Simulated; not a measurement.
# K2NaF6Ni, PBE +U: a self-consistent calculation at fixed positions

Program: an electronic-structure code (development build), plane waves with its own PAW datasets. The cell is a known structure type with other elements put in, at an estimated volume. It was generated, and needn't be a real material.

## Input

Lengths are in Å, energies in eV and positions fractional. Keys for the starting density, mixing and convergence are left out.

```yaml
crystal:
  lattice:
    - [0.0, 4.213643, 4.213643]
    - [4.213643, 0.0, 4.213643]
    - [4.213643, 4.213643, 0.0]
  atoms:
    - { symbol: K, position: [0.25, 0.25, 0.25] }
    - { symbol: K, position: [0.75, 0.75, 0.75] }
    - { symbol: Na, position: [0.5, 0.5, 0.5] }
    - { symbol: F, position: [0.76, 0.24, 0.24] }
    - { symbol: F, position: [0.24, 0.76, 0.24] }
    - { symbol: F, position: [0.24, 0.76, 0.76] }
    - { symbol: F, position: [0.76, 0.24, 0.76] }
    - { symbol: F, position: [0.24, 0.24, 0.76] }
    - { symbol: F, position: [0.76, 0.76, 0.24] }
    - { symbol: Ni, position: [0.0, 0.0, 0.0], spin: 2.0 }
kpoints:
  mp_grid: { grid: [4, 4, 4], shift: [0.0, 0.0, 0.0] }
magnetization:
  spin_polarized: true
scf:
  occupations: { method: gaussian, width: 0.2677 }
hamiltonian:
  pseudopotentials: { kind: paw }
  xc: pbe
  hubbard:
    sites: [{ species: Ni, l: d, u_eff: 1.75 }]
    projectors: all-electron-ortho-atomic
basis:
  ecutwfc: 420
```

## Result

- Free energy: -15258.0182 eV per cell, -1525.8018 eV per atom (its zero depends on the PAW datasets)
- Energy extrapolated to zero smearing: -15257.9515 eV per cell
- Valence electrons: 87
- k-points at the start of the run: 8
- Spin: collinear
- Total spin moment of the cell: about 1.0 μB

Electrons near each atom are the smooth valence density's integral over a sphere (radii in Å: K 1.40, Na 1.40, F 0.96, Ni 1.38). The spheres may overlap, only waves up to 11 Å⁻¹ are summed, and the values aren't ionic charges. The spin moments are the program's own, from other spheres that don't overlap.

| Atom | Electrons | Spin moment, μB |
|---|---|---|
| K 1 | 7.81 | 0.00 |
| K 2 | 7.81 | 0.00 |
| Na 3 | 8.65 | 0.00 |
| F 4 | 6.65 | -0.01 |
| F 5 | 6.65 | -0.01 |
| F 6 | 6.65 | -0.01 |
| F 7 | 6.65 | -0.01 |
| F 8 | 6.65 | -0.01 |
| F 9 | 6.65 | -0.01 |
| Ni 10 | 17.47 | 1.06 |

Eigenvalues of the Hubbard occupation matrices (spin up; spin down):

- Ni 10 3d: 0.80 0.80 1.00 1.00 1.00; 0.26 0.26 1.00 1.00 1.00

Long-wave Fourier components of the smooth valence density, as its integral over the cell times exp(-iG·r), in electrons:

| h k l | d, Å | Re | Im |
|---|---|---|---|
| 0 0 1 | 4.865 | 10.3 | 0.00 |
| 0 1 0 | 4.865 | 10.3 | 0.00 |
| 1 0 0 | 4.865 | 10.3 | 0.00 |
| 1 1 1 | 4.865 | 10.3 | 0.00 |
| 0 1 1 | 4.214 | 22.3 | 0.00 |
| 1 0 1 | 4.214 | 22.3 | 0.00 |
| 1 1 0 | 4.214 | 22.3 | 0.00 |
| 0 1 -1 | 2.979 | 19.1 | 0.00 |
| 1 0 -1 | 2.979 | 19.1 | 0.00 |
| 1 1 2 | 2.979 | 19.1 | 0.00 |
| 1 2 1 | 2.979 | 19.1 | 0.00 |
| 1 -1 0 | 2.979 | 19.1 | 0.00 |
| 2 1 1 | 2.979 | 19.1 | 0.00 |
| 0 1 2 | 2.541 | 5.44 | 0.00 |

This state isn't known to be the ground state.
